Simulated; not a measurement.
# WCl6, PBE with spin-orbit coupling: a self-consistent calculation at fixed positions

Program: an electronic-structure code (development build), plane waves with its own PAW datasets. The cell is strained, with displaced atoms. It was generated, and needn't be a real material.

## Input

Lengths are in Å, energies in eV and positions fractional. Keys for the starting density, mixing and convergence are left out.

```yaml
crystal:
  lattice:
    - [3.047339, 5.324475, 0.003052]
    - [-2.98422, 5.288033, -0.02997]
    - [-2.975101, 1.736334, 5.54905]
  atoms:
    - { symbol: W, position: [0.945956, 0.052584, 0.974085] }
    - { symbol: Cl, position: [0.341927, 0.893159, 0.229623] }
    - { symbol: Cl, position: [0.762753, 0.10403, 0.236769] }
    - { symbol: Cl, position: [0.051943, 0.570416, 0.226426] }
    - { symbol: Cl, position: [0.586794, 0.199919, 0.729377] }
    - { symbol: Cl, position: [0.208306, 0.847839, 0.826481] }
    - { symbol: Cl, position: [0.934482, 0.480896, 0.738918] }
kpoints:
  mp_grid: { grid: [4, 4, 3], shift: [0.0, 0.5, 0.0] }
magnetization:
  noncollinear: true
  spin_orbit: true
scf:
  occupations: { method: gaussian, width: 0.2372 }
hamiltonian:
  pseudopotentials: { kind: paw_fr }
  xc: pbe
basis:
  ecutwfc: 420
```

## Result

- Free energy: -16890.6142 eV per cell, -2412.9449 eV per atom (its zero depends on the PAW datasets)
- Energy extrapolated to zero smearing: -16890.6142 eV per cell
- Valence electrons: 56
- k-points at the start of the run: 24
- Spin: spinor wavefunctions, with every site's spin moment under 0.01 μB

Electrons near each atom are the smooth valence density's integral over a sphere (radii in Å: W 1.40, Cl 1.28). The spheres may overlap, only waves up to 11 Å⁻¹ are summed, and the values aren't ionic charges.

| Atom | Electrons |
|---|---|
| W 1 | 13.12 |
| Cl 2 | 6.24 |
| Cl 3 | 6.39 |
| Cl 4 | 6.27 |
| Cl 5 | 6.27 |
| Cl 6 | 6.51 |
| Cl 7 | 6.23 |

Long-wave Fourier components of the smooth valence density, as its integral over the cell times exp(-iG·r), in electrons:

| h k l | d, Å | Re | Im |
|---|---|---|---|
| 0 0 1 | 5.570 | 14.6 | 1.04 |
| 1 1 0 | 5.065 | 12.4 | 3.07 |
| 1 0 0 | 5.037 | 14.4 | 2.31 |
| 0 1 1 | 4.963 | 16.5 | -3.11 |
| 1 1 1 | 4.468 | 13.3 | 1.44 |
| 0 1 0 | 4.449 | 12.2 | -2.18 |
| 1 0 -1 | 4.444 | 12.3 | -0.49 |
| 1 1 -1 | 3.291 | 8.27 | -2.53 |
| 1 0 1 | 3.285 | 6.86 | 0.73 |
| 0 1 2 | 3.242 | 3.66 | 2.35 |
| 2 1 0 | 3.067 | -5.27 | 1.00 |
| 1 2 1 | 3.035 | -0.71 | 0.57 |
| 1 -1 -1 | 3.015 | -2.23 | 1.92 |
| 0 1 -1 | 2.829 | 4.42 | 1.38 |

This state isn't known to be the ground state.
